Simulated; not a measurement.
# Fe2S2, a composed functional: a self-consistent calculation at fixed positions

Program: an electronic-structure code (development build), plane waves with its own PAW datasets. The cell matches entry 4124261 of the Crystallography Open Database, at 1.040 times its volume per atom.

## Input

Lengths are in Å, energies in eV and positions fractional. Keys for the starting density, mixing and convergence are left out.

```yaml
crystal:
  lattice:
    - [3.728422, 0.0, 0.0]
    - [0.0, 3.728422, 0.0]
    - [0.0, 0.0, 5.096617]
  atoms:
    - { symbol: Fe, position: [0.75, 0.25, 0.0] }
    - { symbol: Fe, position: [0.25, 0.75, 0.0] }
    - { symbol: S, position: [0.25, 0.25, 0.2523] }
    - { symbol: S, position: [0.75, 0.75, 0.7477] }
kpoints:
  mp_grid: { grid: [5, 5, 4], shift: [0.0, 0.0, 0.0] }
magnetization:
  spin_polarized: false
scf:
  occupations: { method: fermi_dirac }
  lower_state_search: "off"
hamiltonian:
  pseudopotentials: { kind: paw }
  xc:
    exchange: { pbe: { weight: 1.0, kappa: 0.874, mu: 0.1887 } }
    correlation: { pbe: { weight: 1.0, beta: 0.0594 } }
basis:
  ecutwfc: 420
```

## Result

- Free energy: -10738.6492 eV per cell, -2684.6623 eV per atom (its zero depends on the PAW datasets)
- Energy extrapolated to zero smearing: -10738.5997 eV per cell
- Valence electrons: 44
- k-points at the start of the run: 18
- Spin: not polarised

Electrons near each atom are the smooth valence density's integral over a sphere (radii in Å: Fe 1.40, S 1.32). The spheres may overlap, only waves up to 11 Å⁻¹ are summed, and the values aren't ionic charges.

| Atom | Electrons |
|---|---|
| Fe 1 | 16.11 |
| Fe 2 | 16.11 |
| S 3 | 5.48 |
| S 4 | 5.48 |

Long-wave Fourier components of the smooth valence density, as its integral over the cell times exp(-iG·r), in electrons:

| h k l | d, Å | Re | Im |
|---|---|---|---|
| 0 0 1 | 5.097 | 27.9 | 0.00 |
| 0 1 1 | 3.009 | -5.14 | 0.00 |
| 0 1 -1 | 3.009 | 5.14 | 0.00 |
| 1 0 1 | 3.009 | -5.14 | 0.00 |
| 1 0 -1 | 3.009 | 5.14 | 0.00 |
| 1 1 0 | 2.636 | 17.1 | 0.00 |
| 1 -1 0 | 2.636 | -17.1 | 0.00 |
| 0 0 2 | 2.548 | 17.0 | 0.00 |
| 1 1 1 | 2.342 | 19.3 | 0.00 |
| 1 1 -1 | 2.342 | 19.3 | 0.00 |
| 1 -1 1 | 2.342 | -19.3 | 0.00 |
| 1 -1 -1 | 2.342 | -19.3 | 0.00 |
| 0 1 2 | 2.104 | -0.10 | 0.00 |
| 0 1 -2 | 2.104 | 0.10 | 0.00 |

This state isn't known to be the ground state.
